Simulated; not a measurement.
# N2Ag2O2C2, a composed functional: a self-consistent calculation at fixed positions

Program: an electronic-structure code (development build), plane waves with its own PAW datasets. The cell is strained, with displaced atoms. It was generated, and needn't be a real material.

## Input

Lengths are in Å, energies in eV and positions fractional. Keys for the starting density, mixing and convergence are left out.

```yaml
crystal:
  lattice:
    - [5.471428, 0.008927, -0.019313]
    - [0.010394, 6.404524, -0.002035]
    - [-0.012054, -0.001091, 3.443343]
  atoms:
    - { symbol: "N", position: [0.787825, 0.252873, 0.221173] }
    - { symbol: "N", position: [0.207895, 0.748989, 0.77661] }
    - { symbol: Ag, position: [0.005693, 0.005424, 0.987553] }
    - { symbol: Ag, position: [0.001581, 0.497011, 0.003361] }
    - { symbol: O, position: [0.372983, 0.257648, 0.449197] }
    - { symbol: O, position: [0.620697, 0.745295, 0.553432] }
    - { symbol: C, position: [0.580253, 0.251719, 0.33353] }
    - { symbol: C, position: [0.426455, 0.752138, 0.671609] }
kpoints:
  mp_grid: { grid: [2, 2, 4], shift: [0, 0, 0] }
magnetization:
  spin_polarized: false
scf:
  occupations: { method: fermi_dirac, width: 0.1131 }
hamiltonian:
  pseudopotentials: { kind: paw }
  xc:
    exchange: pbe
    correlation: pbe
    exx: { coeff: 0.472, omega: 0.103 }
basis:
  ecutwfc: 420
```

## Result

The hybrid ran on the mesh above. Its free energy and density were then corrected to a 4×3×5 mesh, by adding the change that a PBE run showed between the two meshes.

- Free energy: -17594.0486 eV per cell, -2199.2561 eV per atom (its zero depends on the PAW datasets)
- Valence electrons: 68
- k-points at the start of the run: 12
- Spin: not polarised

Electrons near each atom are the smooth valence density's integral over a sphere (radii in Å: N 1.02, Ag 1.40, O 0.95, C 1.06). The spheres may overlap, only waves up to 11 Å⁻¹ are summed, and the values aren't ionic charges.

| Atom | Electrons |
|---|---|
| N 1 | 5.44 |
| N 2 | 5.34 |
| Ag 3 | 18.06 |
| Ag 4 | 18.08 |
| O 5 | 6.01 |
| O 6 | 6.12 |
| C 7 | 5.48 |
| C 8 | 5.63 |

Long-wave Fourier components of the smooth valence density, as its integral over the cell times exp(-iG·r), in electrons:

| h k l | d, Å | Re | Im |
|---|---|---|---|
| 0 1 0 | 6.404 | -0.56 | -0.91 |
| 1 0 0 | 5.471 | 22.0 | -0.81 |
| 1 1 0 | 4.167 | 3.62 | -1.26 |
| 1 -1 0 | 4.153 | -3.12 | 0.46 |
| 0 0 1 | 3.443 | 17.5 | 0.90 |
| 0 2 0 | 3.202 | 5.57 | -0.04 |
| 0 1 -1 | 3.034 | 13.6 | -2.03 |
| 0 1 1 | 3.032 | -13.0 | 0.72 |
| 1 0 -1 | 2.924 | 26.6 | -1.10 |
| 1 0 1 | 2.905 | 38.6 | 0.20 |
| 1 2 0 | 2.768 | 31.9 | -1.05 |
| 1 -2 0 | 2.760 | 31.3 | 0.00 |
| 2 0 0 | 2.736 | 20.0 | -1.30 |
| 1 1 -1 | 2.662 | 2.20 | -1.91 |

This state isn't known to be the ground state.
